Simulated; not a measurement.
# Ga2N7SrLi2, r2SCAN: a self-consistent calculation at fixed positions

Program: an electronic-structure code (development build), plane waves with its own PAW datasets. The cell is a known structure type with other elements put in, at an estimated volume, with no exact symmetry. It was generated, and needn't be a real material.

## Input

Lengths are in Å, energies in eV and positions fractional. Keys for the starting density, mixing and convergence are left out.

```yaml
crystal:
  lattice:
    - [-0.02290264, 4.19218851, 0.09167427]
    - [4.06570631, -0.02290264, 0.0037278]
    - [2.01281385, 1.87343855, -9.55304166]
  atoms:
    - { symbol: Ga, position: [0.385249, 0.38765, 0.232144] }
    - { symbol: Ga, position: [0.618861, 0.61659, 0.766801] }
    - { symbol: "N", position: [0.280491, 0.290433, 0.434905] }
    - { symbol: "N", position: [0.715693, 0.719233, 0.566553] }
    - { symbol: "N", position: [0.612377, 0.093298, 0.797603] }
    - { symbol: "N", position: [0.102082, 0.605299, 0.802603] }
    - { symbol: "N", position: [0.399837, 0.902125, 0.199728] }
    - { symbol: "N", position: [0.895557, 0.386018, 0.204847] }
    - { symbol: Sr, position: [0.003375, 0.995348, 0.002543] }
    - { symbol: "N", position: [0.499023, 0.496786, 0.999762] }
    - { symbol: Li, position: [0.750944, 0.252263, 0.499002] }
    - { symbol: Li, position: [0.236819, 0.743588, 0.501705] }
kpoints:
  mp_grid: { grid: [4, 5, 2], shift: [0.0, 0.5, 0.0] }
magnetization:
  spin_polarized: false
scf:
  occupations: { method: fermi_dirac, width: 0.032 }
  lower_state_search: "off"
hamiltonian:
  pseudopotentials: { kind: paw }
  xc: r2scan
basis:
  ecutwfc: 500
```

## Result

- Free energy: -14225.8720 eV per cell, -1185.4893 eV per atom (its zero depends on the PAW datasets)
- Energy extrapolated to zero smearing: -14225.8541 eV per cell
- Valence electrons: 77
- k-points at the start of the run: 22
- Spin: not polarised

Electrons near each atom are the smooth valence density's integral over a sphere (radii in Å: Ga 1.40, N 1.02, Sr 1.40, Li 1.40). The spheres may overlap, only waves up to 11 Å⁻¹ are summed, and the values aren't ionic charges.

| Atom | Electrons |
|---|---|
| Ga 1 | 12.57 |
| Ga 2 | 12.59 |
| N 3 | 4.53 |
| N 4 | 4.54 |
| N 5 | 4.48 |
| N 6 | 4.46 |
| N 7 | 4.49 |
| N 8 | 4.46 |
| Sr 9 | 8.04 |
| N 10 | 4.41 |
| Li 11 | 2.98 |
| Li 12 | 2.98 |

Long-wave Fourier components of the smooth valence density, as its integral over the cell times exp(-iG·r), in electrons:

| h k l | d, Å | Re | Im |
|---|---|---|---|
| 0 0 1 | 9.594 | 7.92 | -0.12 |
| 0 0 2 | 4.797 | -13.5 | -0.22 |
| 1 0 0 | 4.130 | -14.5 | 0.32 |
| 1 0 1 | 4.056 | -15.0 | -0.04 |
| 0 1 0 | 3.979 | -14.7 | 0.29 |
| 0 1 1 | 3.975 | -14.7 | 0.31 |
| 1 0 -1 | 3.577 | 17.6 | -0.38 |
| 1 0 2 | 3.436 | 17.1 | -0.33 |
| 0 1 -1 | 3.434 | 17.8 | 0.01 |
| 0 1 2 | 3.428 | 16.6 | -0.45 |
| 0 0 3 | 3.198 | -14.7 | 0.03 |
| 1 -1 0 | 2.934 | 15.5 | 0.40 |
| 1 1 1 | 2.901 | 15.4 | -0.66 |
| 1 0 -2 | 2.894 | 11.3 | -1.08 |

This state isn't known to be the ground state.
